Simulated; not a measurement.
# C2PH4Br3, a composed functional: a self-consistent calculation at fixed positions

Program: an electronic-structure code (development build), plane waves with its own PAW datasets. The system is an isolated atom, molecule or cluster in a periodic box.

## Input

Lengths are in Å, energies in eV and positions fractional. Keys for the starting density, mixing and convergence are left out.

```yaml
crystal:
  lattice:
    - [12.563586, 0.0, 0.0]
    - [0.0, 13.20266, 0.0]
    - [0.0, 0.0, 11.903142]
  atoms:
    - { symbol: C, position: [0.415450479, 0.462517523, 0.484272317] }
    - { symbol: C, position: [0.493788762, 0.513759213, 0.554484801] }
    - { symbol: P, position: [0.525235389, 0.637321414, 0.507934606] }
    - { symbol: H, position: [0.342116989, 0.507391197, 0.483185338] }
    - { symbol: Br, position: [0.382433476, 0.325556823, 0.540663204] }
    - { symbol: H, position: [0.441977186, 0.453513982, 0.397535625] }
    - { symbol: H, position: [0.569722176, 0.464742353, 0.555563619] }
    - { symbol: H, position: [0.470156444, 0.518317817, 0.638900713] }
    - { symbol: Br, position: [0.657883011, 0.674443177, 0.628415698] }
    - { symbol: Br, position: [0.6305309, 0.588478867, 0.361099287] }
kpoints:
  mp_grid: { grid: [1, 1, 1], shift: [0.0, 0.0, 0.0] }
magnetization:
  spin_polarized: false
scf:
  occupations: { method: cold, width: 0.0162 }
  lower_state_search: "off"
hamiltonian:
  pseudopotentials: { kind: paw }
  xc: { exchange: { rpbe: 0.37, b88: 0.63 }, correlation: lda }
basis:
  ecutwfc: 420
```

## Result

- Free energy: -9854.9804 eV per cell, -985.4980 eV per atom (its zero depends on the PAW datasets)
- Energy extrapolated to zero smearing: -9854.9804 eV per cell
- Valence electrons: 38
- k-points at the start of the run: 1
- Spin: not polarised

Electrons near each atom are the smooth valence density's integral over a sphere (radii in Å: C 1.06, P 1.39, H 0.66, Br 1.40). The spheres may overlap, only waves up to 11 Å⁻¹ are summed, and the values aren't ionic charges.

| Atom | Electrons |
|---|---|
| C 1 | 4.52 |
| C 2 | 4.74 |
| P 3 | 4.89 |
| H 4 | 0.89 |
| Br 5 | 6.15 |
| H 6 | 0.89 |
| H 7 | 0.81 |
| H 8 | 0.94 |
| Br 9 | 6.11 |
| Br 10 | 6.10 |

Long-wave Fourier components of the smooth valence density, as the integral over the cell of the density times exp(-iG·r), in electrons:

| h k l | d, Å | Re | Im |
|---|---|---|---|
| 0 1 0 | 13.203 | -26.2 | 6.15 |
| 1 0 0 | 12.564 | -28.2 | 3.73 |
| 0 0 1 | 11.903 | -30.6 | 2.89 |
| 1 1 0 | 9.101 | 8.16 | -5.79 |
| 1 -1 0 | 9.101 | 32.1 | 1.72 |
| 0 1 1 | 8.841 | 20.7 | -3.13 |
| 0 1 -1 | 8.841 | 21.8 | -2.87 |
| 1 0 1 | 8.641 | 23.5 | -2.35 |
| 1 0 -1 | 8.641 | 22.8 | 1.49 |
| 1 1 1 | 7.230 | -9.06 | 0.05 |
| 1 1 -1 | 7.230 | -6.38 | 3.78 |
| 1 -1 1 | 7.230 | -26.9 | 0.68 |
| 1 -1 -1 | 7.230 | -24.5 | -4.55 |
| 0 2 0 | 6.601 | 5.00 | -7.41 |

This state isn't known to be the ground state.
